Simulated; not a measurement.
# Pd2Mn6N2, LDA: a self-consistent calculation at fixed positions

Program: an electronic-structure code (development build), plane waves with its own PAW datasets. The cell is a slab in vacuum. It was generated, and needn't be a real material.

## Input

Lengths are in Å, energies in eV and positions fractional. Keys for the starting density, mixing and convergence are left out.

```yaml
crystal:
  lattice:
    - [3.958978, 0.0, 0.0]
    - [0.009468, 3.88674, 0.0]
    - [0.0, 0.0, 22.94377999]
  atoms:
    - { symbol: Pd, position: [0.983028, 0.026726, 0.37390843] }
    - { symbol: Pd, position: [0.986927, 0.048506, 0.5408705] }
    - { symbol: Mn, position: [0.98754, 0.472386, 0.46023569] }
    - { symbol: Mn, position: [0.990342, 0.579672, 0.62465337] }
    - { symbol: Mn, position: [0.523359, 0.993041, 0.46118769] }
    - { symbol: Mn, position: [0.442195, 0.040663, 0.62952922] }
    - { symbol: Mn, position: [0.48955, 0.538413, 0.37047078] }
    - { symbol: Mn, position: [0.575708, 0.557889, 0.54337654] }
    - { symbol: "N", position: [0.545447, 0.5351, 0.46808829] }
    - { symbol: "N", position: [0.449915, 0.528632, 0.62355371] }
kpoints:
  mp_grid: { grid: [5, 5, 1], shift: [0.5, 0.5, 0.0] }
magnetization:
  spin_polarized: false
scf:
  occupations: { method: methfessel_paxton, width: 0.1704 }
  lower_state_search: "off"
hamiltonian:
  pseudopotentials: { kind: paw }
  xc: lda
efield:
  axis: 3
  dipole_correction: true
  amplitude: 0.03
basis:
  ecutwfc: 420
```

## Result

- Free energy: -37477.2268 eV per cell, -3747.7227 eV per atom (its zero depends on the PAW datasets)
- Energy extrapolated to zero smearing: -37477.2239 eV per cell
- Valence electrons: 136
- k-points at the start of the run: 13
- Spin: not polarised

Electrons near each atom are the smooth valence density's integral over a sphere (radii in Å: Pd 1.40, Mn 1.40, N 1.02). The spheres may overlap, only waves up to 11 Å⁻¹ are summed, and the values aren't ionic charges.

| Atom | Electrons |
|---|---|
| Pd 1 | 17.16 |
| Pd 2 | 17.45 |
| Mn 3 | 15.12 |
| Mn 4 | 14.85 |
| Mn 5 | 15.11 |
| Mn 6 | 14.75 |
| Mn 7 | 14.11 |
| Mn 8 | 15.59 |
| N 9 | 5.28 |
| N 10 | 5.04 |

Long-wave Fourier components of the smooth valence density, as its integral over the cell times exp(-iG·r), in electrons:

| h k l | d, Å | Re | Im |
|---|---|---|---|
| 0 0 1 | 22.944 | -112 | 1.54 |
| 0 0 2 | 11.472 | 56.0 | -2.41 |
| 0 0 3 | 7.648 | 0.38 | 2.11 |
| 0 0 4 | 5.736 | -28.0 | -0.59 |
| 0 0 5 | 4.589 | 20.1 | -1.63 |
| 1 0 0 | 3.959 | -1.44 | 6.42 |
| 1 0 1 | 3.901 | 3.84 | -9.51 |
| 1 0 -1 | 3.901 | -2.22 | -5.10 |
| 0 1 0 | 3.887 | -2.21 | 3.36 |
| 0 1 1 | 3.832 | -0.12 | -4.15 |
| 0 1 -1 | 3.832 | 4.31 | -0.36 |
| 0 0 6 | 3.824 | 7.09 | 3.69 |
| 1 0 2 | 3.742 | -3.18 | 11.3 |
| 1 0 -2 | 3.742 | 4.16 | 6.91 |

This state isn't known to be the ground state.
